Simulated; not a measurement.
# CaTaO2, PBE: a self-consistent calculation at fixed positions

Program: an electronic-structure code (development build), plane waves with its own PAW datasets. The cell is disordered. It was generated, and needn't be a real material.

## Input

Lengths are in Å, energies in eV and positions fractional. Keys for the starting density, mixing and convergence are left out.

```yaml
crystal:
  lattice:
    - [4.423561, -0.150582, 0.072279]
    - [-0.365278, 4.087577, 0.440352]
    - [0.02775, -0.036771, 3.535918]
  atoms:
    - { symbol: Ca, position: [0.242191, 0.566646, 0.690082] }
    - { symbol: Ta, position: [0.695674, 0.091118, 0.834856] }
    - { symbol: O, position: [0.217243, 0.93628, 0.142964] }
    - { symbol: O, position: [0.042779, 0.242781, 0.258288] }
kpoints:
  mp_grid: { grid: [4, 5, 5], shift: [0.5, 0.5, 0.5] }
magnetization:
  spin_polarized: false
scf:
  occupations: { method: fermi_dirac }
  lower_state_search: "off"
hamiltonian:
  pseudopotentials: { kind: paw }
  xc: pbe
basis:
  ecutwfc: 420
```

## Result

- Free energy: -12879.6199 eV per cell, -3219.9050 eV per atom (its zero depends on the PAW datasets)
- Energy extrapolated to zero smearing: -12879.5590 eV per cell
- Valence electrons: 35
- k-points at the start of the run: 50
- Spin: not polarised

Electrons near each atom are the smooth valence density's integral over a sphere (radii in Å: Ca 1.40, Ta 1.40, O 0.95). The spheres may overlap, only waves up to 11 Å⁻¹ are summed, and the values aren't ionic charges.

| Atom | Electrons |
|---|---|
| Ca 1 | 8.80 |
| Ta 2 | 10.92 |
| O 3 | 5.56 |
| O 4 | 5.60 |

Long-wave Fourier components of the smooth valence density, as its integral over the cell times exp(-iG·r), in electrons:

| h k l | d, Å | Re | Im |
|---|---|---|---|
| 1 0 0 | 4.392 | 3.31 | -5.09 |
| 0 1 0 | 4.077 | 5.53 | -4.80 |
| 0 0 1 | 3.518 | 4.31 | 4.02 |
| 1 -1 0 | 3.191 | -7.74 | 9.36 |
| 1 1 0 | 2.820 | 4.75 | 3.26 |
| 0 1 1 | 2.805 | 4.63 | -4.58 |
| 1 0 1 | 2.796 | -5.10 | -3.86 |
| 1 0 -1 | 2.698 | 3.29 | 8.18 |
| 0 1 -1 | 2.541 | 8.18 | 2.34 |
| 1 -1 -1 | 2.426 | 3.93 | 3.31 |
| 1 1 1 | 2.306 | -11.9 | 0.71 |
| 1 -1 1 | 2.305 | -6.98 | -7.72 |
| 2 0 0 | 2.196 | -7.57 | -6.11 |
| 1 1 -1 | 2.107 | 12.7 | -2.27 |

This state isn't known to be the ground state.
